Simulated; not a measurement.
# La2S2H2, a composed functional: a self-consistent calculation at fixed positions

Program: an electronic-structure code (development build), plane waves with its own PAW datasets. The cell is a known structure type with other elements put in, then strained and with its atoms displaced. It was generated, and needn't be a real material.

## Input

Lengths are in Å, energies in eV and positions fractional. Keys for the starting density, mixing and convergence are left out.

```yaml
crystal:
  lattice:
    - [-7.029233, 0.046701, 0.026953]
    - [0.009237, -3.210816, 3.00618]
    - [-0.03338, 3.16791, 2.962468]
  atoms:
    - { symbol: La, position: [0.496117, 0.490336, 0.486664] }
    - { symbol: La, position: [0.002579, 0.502016, 0.494184] }
    - { symbol: S, position: [0.24838, 0.480477, 0.980794] }
    - { symbol: S, position: [0.759335, 0.004589, 0.483363] }
    - { symbol: H, position: [0.75125, 0.993598, 0.140396] }
    - { symbol: H, position: [0.24385, 0.132241, 0.985632] }
kpoints:
  mp_grid: { grid: [3, 4, 4], shift: [0.0, 0.5, 0.0] }
magnetization:
  spin_polarized: false
scf:
  occupations: { method: fermi_dirac, width: 0.0623 }
  lower_state_search: "off"
hamiltonian:
  pseudopotentials: { kind: paw }
  xc: { exchange: b88, correlation: pbe }
basis:
  ecutwfc: 420
```

## Result

- Free energy: -14394.5946 eV per cell, -2399.0991 eV per atom (its zero depends on the PAW datasets)
- Energy extrapolated to zero smearing: -14394.5615 eV per cell
- Valence electrons: 36
- k-points at the start of the run: 24
- Spin: not polarised

Electrons near each atom are the smooth valence density's integral over a sphere (radii in Å: La 1.40, S 1.32, H 0.66). The spheres may overlap, only waves up to 11 Å⁻¹ are summed, and the values aren't ionic charges.

| Atom | Electrons |
|---|---|
| La 1 | 8.32 |
| La 2 | 8.34 |
| S 3 | 5.58 |
| S 4 | 5.57 |
| H 5 | 0.64 |
| H 6 | 0.62 |

Long-wave Fourier components of the smooth valence density, as its integral over the cell times exp(-iG·r), in electrons:

| h k l | d, Å | Re | Im |
|---|---|---|---|
| 1 0 0 | 7.029 | 0.41 | -0.41 |
| 0 1 0 | 4.389 | -11.8 | -1.45 |
| 0 0 1 | 4.327 | -11.7 | -1.21 |
| 1 -1 0 | 3.728 | 1.04 | 7.12 |
| 1 1 0 | 3.717 | -0.68 | 7.84 |
| 1 0 1 | 3.710 | 1.20 | -6.83 |
| 1 0 -1 | 3.661 | -1.53 | -7.19 |
| 2 0 0 | 3.514 | 1.91 | 0.36 |
| 0 1 -1 | 3.189 | 3.88 | 0.09 |
| 0 1 1 | 2.984 | 3.73 | -1.03 |
| 1 -1 1 | 2.919 | 1.15 | -0.06 |
| 1 1 -1 | 2.889 | -1.45 | -0.25 |
| 1 1 1 | 2.755 | -0.41 | -0.71 |
| 2 0 1 | 2.748 | -7.59 | -0.45 |

This state isn't known to be the ground state.
